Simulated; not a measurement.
# LaPb3, r2SCAN: a self-consistent calculation at fixed positions

Program: an electronic-structure code (development build), plane waves with its own PAW datasets. The cell matches entry 5910100 of the Crystallography Open Database, at 0.962 times its volume per atom.

## Input

Lengths are in Å, energies in eV and positions fractional. Keys for the starting density, mixing and convergence are left out.

```yaml
crystal:
  lattice:
    - [4.83092334, 0.0, 0.0]
    - [0.0, 4.83092334, 0.0]
    - [0.0, 0.0, 4.83092334]
  atoms:
    - { symbol: La, position: [0.0, 0.0, 0.0] }
    - { symbol: Pb, position: [0.0, 0.5, 0.5] }
    - { symbol: Pb, position: [0.5, 0.0, 0.5] }
    - { symbol: Pb, position: [0.5, 0.5, 0.0] }
kpoints:
  mp_grid: { grid: [4, 4, 4], shift: [0.0, 0.0, 0.0] }
magnetization:
  spin_polarized: false
scf:
  occupations: { method: fermi_dirac }
  lower_state_search: "off"
hamiltonian:
  pseudopotentials: { kind: paw }
  xc: r2scan
basis:
  ecutwfc: 500
```

## Result

- Free energy: -42029.2413 eV per cell, -10507.3103 eV per atom (its zero depends on the PAW datasets)
- Energy extrapolated to zero smearing: -42029.1857 eV per cell
- Valence electrons: 53
- k-points at the start of the run: 10
- Spin: not polarised

Electrons near each atom are the smooth valence density's integral over a sphere (radii in Å: La 1.40, Pb 1.40). The spheres may overlap, only waves up to 11 Å⁻¹ are summed, and the values aren't ionic charges.

| Atom | Electrons |
|---|---|
| La 1 | 8.23 |
| Pb 2 | 12.10 |
| Pb 3 | 12.10 |
| Pb 4 | 12.10 |

Long-wave Fourier components of the smooth valence density, as its integral over the cell times exp(-iG·r), in electrons:

| h k l | d, Å | Re | Im |
|---|---|---|---|
| 0 0 1 | 4.831 | -3.61 | 0.00 |
| 0 1 0 | 4.831 | -3.61 | 0.00 |
| 1 0 0 | 4.831 | -3.61 | 0.00 |
| 0 1 1 | 3.416 | -3.72 | 0.00 |
| 0 1 -1 | 3.416 | -3.72 | 0.00 |
| 1 0 1 | 3.416 | -3.72 | 0.00 |
| 1 0 -1 | 3.416 | -3.72 | 0.00 |
| 1 1 0 | 3.416 | -3.72 | 0.00 |
| 1 -1 0 | 3.416 | -3.72 | 0.00 |
| 1 1 1 | 2.789 | 24.2 | 0.00 |
| 1 1 -1 | 2.789 | 24.2 | 0.00 |
| 1 -1 1 | 2.789 | 24.2 | 0.00 |
| 1 -1 -1 | 2.789 | 24.2 | 0.00 |
| 0 0 2 | 2.416 | 19.7 | 0.00 |

This state isn't known to be the ground state.
